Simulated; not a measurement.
# Mn4Pt4, revPBE: a self-consistent calculation at fixed positions

Program: an electronic-structure code (development build), plane waves with its own PAW datasets. The cell is strained, with displaced atoms. It was generated, and needn't be a real material.

## Input

Lengths are in Å, energies in eV and positions fractional. Keys for the starting density, mixing and convergence are left out.

```yaml
crystal:
  lattice:
    - [2.770864, -0.00319, -3.563218]
    - [-0.00317, 5.51045, 0.002474]
    - [2.761022, 2.0e-05, 3.555634]
  atoms:
    - { symbol: Mn, position: [0.979053, 0.971736, 0.990854], spin: 4.5 }
    - { symbol: Mn, position: [0.027478, 0.507187, 0.988639], spin: 4.5 }
    - { symbol: Mn, position: [0.51157, 0.985035, 0.501451], spin: 4.5 }
    - { symbol: Mn, position: [0.503992, 0.511064, 0.514893], spin: 4.5 }
    - { symbol: Pt, position: [0.987403, 0.254627, 0.524916], spin: 0.0 }
    - { symbol: Pt, position: [0.017246, 0.716863, 0.510886], spin: 0.0 }
    - { symbol: Pt, position: [0.503403, 0.258788, 0.000185], spin: 0.0 }
    - { symbol: Pt, position: [0.519428, 0.745837, 0.007613], spin: 0.0 }
kpoints:
  mp_grid: { grid: [4, 3, 4], shift: [0.0, 0.5, 0.0] }
magnetization:
  spin_polarized: true
  magnetic_field: -48.49
scf:
  occupations: { method: fermi_dirac }
hamiltonian:
  pseudopotentials: { kind: paw }
  xc: revpbe
basis:
  ecutwfc: 420
```

## Result

- Free energy: -65742.2355 eV per cell, -8217.7794 eV per atom (its zero depends on the PAW datasets)
- Energy extrapolated to zero smearing: -65742.1629 eV per cell
- Valence electrons: 132
- k-points at the start of the run: 26
- Spin: collinear
- Total spin moment of the cell: about -0.1 μB

Electrons near each atom are the smooth valence density's integral over a sphere (radii in Å: Mn 1.40, Pt 1.40). The spheres may overlap, only waves up to 11 Å⁻¹ are summed, and the values aren't ionic charges. The spin moments are the program's own, from other spheres that don't overlap.

| Atom | Electrons | Spin moment, μB |
|---|---|---|
| Mn 1 | 14.67 | -3.34 |
| Mn 2 | 14.89 | 3.18 |
| Mn 3 | 14.61 | 3.42 |
| Mn 4 | 14.84 | -3.26 |
| Pt 5 | 17.26 | 0.01 |
| Pt 6 | 17.40 | -0.01 |
| Pt 7 | 17.22 | 0.01 |
| Pt 8 | 17.37 | -0.02 |

Long-wave Fourier components of the smooth valence density, as its integral over the cell times exp(-iG·r), in electrons:

| h k l | d, Å | Re | Im |
|---|---|---|---|
| 0 1 0 | 5.510 | -5.09 | 4.79 |
| 1 0 0 | 4.374 | -0.28 | 2.32 |
| 0 0 1 | 4.362 | 0.20 | 5.34 |
| 1 0 -1 | 3.559 | -4.30 | -3.11 |
| 1 -1 0 | 3.428 | -2.67 | 3.68 |
| 1 1 0 | 3.423 | -1.14 | 4.51 |
| 0 1 -1 | 3.421 | 0.26 | 2.10 |
| 0 1 1 | 3.420 | 3.10 | -0.52 |
| 1 -1 -1 | 2.991 | 7.09 | -2.11 |
| 1 1 -1 | 2.989 | -0.07 | 5.80 |
| 1 0 1 | 2.766 | -0.59 | 3.35 |
| 0 2 0 | 2.755 | -0.52 | 0.14 |
| 1 -1 1 | 2.473 | 4.76 | -1.37 |
| 1 1 1 | 2.471 | 0.26 | 6.45 |

This state isn't known to be the ground state.
